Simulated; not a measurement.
# Cd2ClO2H2, a composed functional: a self-consistent calculation at fixed positions

Program: an electronic-structure code (development build), plane waves with its own PAW datasets. The cell is a crystal's, with a point defect. It was generated, and needn't be a real material.

## Input

Lengths are in Å, energies in eV and positions fractional. Keys for the starting density, mixing and convergence are left out.

```yaml
crystal:
  lattice:
    - [1.814259, 3.202927, -0.019304]
    - [-1.787159, 3.187281, -0.012107]
    - [-0.020196, -0.050887, 10.139669]
  atoms:
    - { symbol: Cd, position: [0.331257, 0.325494, 0.002783] }
    - { symbol: Cd, position: [0.67865, 0.669999, 0.503945] }
    - { symbol: Cl, position: [0.33147, 0.328351, 0.332248] }
    - { symbol: O, position: [0.001092, 0.993051, 0.100903] }
    - { symbol: O, position: [0.00448, 0.996935, 0.602314] }
    - { symbol: H, position: [0.001955, 0.009813, 0.000612] }
    - { symbol: H, position: [0.999051, 0.997389, 0.496386] }
kpoints:
  mp_grid: { grid: [6, 6, 2], shift: [0.5, 0.5, 0.5] }
magnetization:
  spin_polarized: false
scf:
  occupations: { method: fermi_dirac, width: 0.0309 }
  lower_state_search: "off"
hamiltonian:
  pseudopotentials: { kind: paw }
  xc: { exchange: r2scan, correlation: pbesol }
total_charge: 1
basis:
  ecutwfc: 500
```

## Result

- Free energy: -18816.1679 eV per cell, -2688.0240 eV per atom (its zero depends on the PAW datasets)
- Energy extrapolated to zero smearing: -18816.1624 eV per cell
- Valence electrons: 60
- k-points at the start of the run: 36
- Spin: not polarised

Electrons near each atom are the smooth valence density's integral over a sphere (radii in Å: Cd 1.40, Cl 1.28, O 0.95, H 0.66). The spheres may overlap, only waves up to 11 Å⁻¹ are summed, and the values aren't ionic charges.

| Atom | Electrons |
|---|---|
| Cd 1 | 18.47 |
| Cd 2 | 18.55 |
| Cl 3 | 6.12 |
| O 4 | 5.66 |
| O 5 | 5.67 |
| H 6 | 1.00 |
| H 7 | 0.88 |

Long-wave Fourier components of the smooth valence density, as its integral over the cell times exp(-iG·r), in electrons:

| h k l | d, Å | Re | Im |
|---|---|---|---|
| 0 0 1 | 10.139 | -3.40 | -5.64 |
| 0 0 2 | 5.070 | 35.5 | -7.36 |
| 0 0 3 | 3.380 | 4.36 | 0.19 |
| 1 1 0 | 3.195 | -7.46 | 3.54 |
| 1 0 0 | 3.149 | -4.28 | -3.00 |
| 0 1 0 | 3.126 | -4.43 | -3.17 |
| 1 1 -1 | 3.056 | -1.79 | 19.3 |
| 1 1 1 | 3.039 | 4.50 | 22.6 |
| 1 0 -1 | 3.014 | 3.22 | -23.8 |
| 1 0 1 | 3.000 | -2.90 | -20.7 |
| 0 1 -1 | 2.988 | 4.25 | -23.5 |
| 0 1 1 | 2.986 | -1.87 | -20.6 |
| 1 1 -2 | 2.715 | -7.78 | 7.76 |
| 1 1 2 | 2.691 | -12.1 | -9.58 |

This state isn't known to be the ground state.
